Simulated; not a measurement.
# InNb, PBE: a self-consistent calculation at fixed positions

Program: an electronic-structure code (development build), plane waves with its own PAW datasets. The cell is a known structure type with other elements put in, then strained and with its atoms displaced. It was generated, and needn't be a real material.

## Input

Lengths are in Å, energies in eV and positions fractional. Keys for the starting density, mixing and convergence are left out.

```yaml
crystal:
  lattice:
    - [3.409921, -0.006537, -0.087655]
    - [-0.006537, 3.295691, -0.006934]
    - [-0.097302, -0.007697, 3.890784]
  atoms:
    - { symbol: In, position: [0.952891, 0.138953, 0.98864] }
    - { symbol: Nb, position: [0.507692, 0.443268, 0.537427] }
kpoints:
  mp_grid: { grid: [5, 6, 5], shift: [0.0, 0.0, 0.0] }
magnetization:
  spin_polarized: false
scf:
  occupations: { method: tetrahedron }
  lower_state_search: "off"
hamiltonian:
  pseudopotentials: { kind: paw }
  xc: pbe
basis:
  ecutwfc: 420
```

## Result

- Free energy: -10148.4897 eV per cell, -5074.2448 eV per atom (its zero depends on the PAW datasets)
- Valence electrons: 26
- k-points at the start of the run: 76
- Spin: not polarised

Electrons near each atom are the smooth valence density's integral over a sphere (radii in Å: In 1.40, Nb 1.40). The spheres may overlap, only waves up to 11 Å⁻¹ are summed, and the values aren't ionic charges.

| Atom | Electrons |
|---|---|
| In 1 | 11.75 |
| Nb 2 | 11.26 |

Long-wave Fourier components of the smooth valence density, as its integral over the cell times exp(-iG·r), in electrons:

| h k l | d, Å | Re | Im |
|---|---|---|---|
| 0 0 1 | 3.887 | 0.77 | 2.68 |
| 1 0 0 | 3.407 | 0.36 | 2.85 |
| 0 1 0 | 3.296 | -1.71 | -8.97 |
| 1 0 -1 | 2.629 | 12.1 | 2.55 |
| 0 1 -1 | 2.519 | 8.14 | -2.12 |
| 0 1 1 | 2.509 | 9.74 | -3.88 |
| 1 0 1 | 2.500 | 10.9 | 0.76 |
| 1 -1 0 | 2.373 | 6.79 | 3.51 |
| 1 1 0 | 2.364 | 9.61 | -1.73 |
| 1 -1 -1 | 2.055 | -1.65 | 5.02 |
| 1 1 -1 | 2.055 | 0.54 | -4.98 |
| 1 -1 1 | 1.997 | -1.47 | 6.60 |
| 1 1 1 | 1.986 | 0.41 | -2.52 |
| 0 0 2 | 1.944 | 7.61 | -0.96 |

This state isn't known to be the ground state.
